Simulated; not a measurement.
# Tl3Se3As, PBE: a self-consistent calculation at fixed positions

Program: an electronic-structure code (development build), plane waves with its own PAW datasets. The cell is strained, with displaced atoms. It was generated, and needn't be a real material.

## Input

Lengths are in Å, energies in eV and positions fractional. Keys for the starting density, mixing and convergence are left out.

```yaml
crystal:
  lattice:
    - [5.069909, 2.9988, 2.506495]
    - [-4.985546, 2.945585, 2.394549]
    - [-0.003903, -5.829935, 2.312607]
  atoms:
    - { symbol: Tl, position: [0.233977, 0.178397, 0.585911] }
    - { symbol: Tl, position: [0.601039, 0.220167, 0.212264] }
    - { symbol: Tl, position: [0.205475, 0.654061, 0.221473] }
    - { symbol: Se, position: [0.652676, 0.647038, 0.047176] }
    - { symbol: Se, position: [0.046075, 0.61994, 0.622952] }
    - { symbol: Se, position: [0.655554, 0.07008, 0.651869] }
    - { symbol: As, position: [0.721834, 0.768619, 0.788048] }
kpoints:
  mp_grid: { grid: [3, 3, 4], shift: [0.0, 0.5, 0.0] }
magnetization:
  spin_polarized: false
scf:
  occupations: { method: fermi_dirac }
  lower_state_search: "off"
hamiltonian:
  pseudopotentials: { kind: paw }
  xc: pbe
basis:
  ecutwfc: 420
```

## Result

- Free energy: -55595.5443 eV per cell, -7942.2206 eV per atom (its zero depends on the PAW datasets)
- Energy extrapolated to zero smearing: -55595.4778 eV per cell
- Valence electrons: 102
- k-points at the start of the run: 19
- Spin: not polarised

Electrons near each atom are the smooth valence density's integral over a sphere (radii in Å: Tl 1.40, Se 1.40, As 1.40). The spheres may overlap, only waves up to 11 Å⁻¹ are summed, and the values aren't ionic charges.

| Atom | Electrons |
|---|---|
| Tl 1 | 11.17 |
| Tl 2 | 11.18 |
| Tl 3 | 11.18 |
| Se 4 | 15.20 |
| Se 5 | 14.81 |
| Se 6 | 14.98 |
| As 7 | 14.22 |

Long-wave Fourier components of the smooth valence density, as the integral over the cell of the density times exp(-iG·r), in electrons:

| h k l | d, Å | Re | Im |
|---|---|---|---|
| 1 0 0 | 5.666 | -9.25 | 17.8 |
| 0 1 0 | 5.539 | -3.96 | 16.8 |
| 0 0 1 | 5.493 | -6.41 | 14.9 |
| 1 0 -1 | 5.089 | -1.46 | 9.44 |
| 0 1 -1 | 5.044 | -4.33 | 4.00 |
| 1 -1 0 | 5.027 | -5.83 | -3.04 |
| 1 1 -1 | 3.809 | 11.3 | 9.03 |
| 1 -1 1 | 3.728 | 12.5 | 10.7 |
| 1 -1 -1 | 3.689 | 24.5 | -6.15 |
| 1 1 0 | 3.373 | -20.3 | 18.7 |
| 1 0 1 | 3.334 | -24.6 | 21.5 |
| 0 1 1 | 3.294 | -16.2 | 24.0 |
| 2 0 -1 | 3.066 | -8.14 | 3.19 |
| 2 -1 0 | 3.031 | -15.1 | 6.37 |

This state isn't known to be the ground state.
